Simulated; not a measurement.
# GaAs, r2SCAN: a self-consistent calculation at fixed positions

Program: an electronic-structure code (development build), plane waves with its own PAW datasets. The cell is a known structure type with other elements put in, then strained and with its atoms displaced. It was generated, and needn't be a real material.

## Input

Lengths are in Å, energies in eV and positions fractional. Keys for the starting density, mixing and convergence are left out.

```yaml
crystal:
  lattice:
    - [0.167739, 2.714111, 2.923669]
    - [2.829178, 0.106309, 2.9851]
    - [2.92996, 2.876324, 0.005527]
  atoms:
    - { symbol: Ga, position: [0.023169, 0.947354, 0.034739] }
    - { symbol: As, position: [0.237314, 0.261669, 0.251237] }
kpoints:
  mp_grid: { grid: [6, 6, 5], shift: [0.0, 0.5, 0.5] }
magnetization:
  spin_polarized: false
scf:
  occupations: { method: methfessel_paxton, width: 0.0957 }
  lower_state_search: "off"
hamiltonian:
  pseudopotentials: { kind: paw }
  xc: r2scan
basis:
  ecutwfc: 500
```

## Result

- Free energy: -8655.3339 eV per cell, -4327.6670 eV per atom (its zero depends on the PAW datasets)
- Energy extrapolated to zero smearing: -8655.3339 eV per cell
- Valence electrons: 28
- k-points at the start of the run: 90
- Spin: not polarised

Electrons near each atom are the smooth valence density's integral over a sphere (radii in Å: Ga 1.40, As 1.40). The spheres may overlap, only waves up to 11 Å⁻¹ are summed, and the values aren't ionic charges.

| Atom | Electrons |
|---|---|
| Ga 1 | 12.21 |
| As 2 | 14.33 |

Long-wave Fourier components of the smooth valence density, as its integral over the cell times exp(-iG·r), in electrons:

| h k l | d, Å | Re | Im |
|---|---|---|---|
| 1 1 1 | 3.373 | 9.64 | 10.6 |
| 0 0 1 | 3.366 | 9.30 | -12.9 |
| 0 1 0 | 3.195 | 8.09 | -7.49 |
| 1 0 0 | 3.106 | 9.94 | -11.6 |
| 1 1 0 | 2.950 | -1.17 | 1.61 |
| 0 1 1 | 2.785 | -0.90 | 1.75 |
| 1 0 1 | 2.732 | -1.37 | -3.73 |
| 1 1 2 | 2.053 | 14.2 | -1.85 |
| 1 2 1 | 2.051 | 14.0 | 1.54 |
| 0 1 -1 | 2.026 | 13.2 | 3.21 |
| 1 0 -1 | 2.001 | 14.0 | 1.14 |
| 2 1 1 | 1.984 | 13.8 | -0.67 |
| 1 -1 0 | 1.862 | 12.3 | -2.01 |
| 2 2 1 | 1.775 | 6.18 | -5.22 |

This state isn't known to be the ground state.
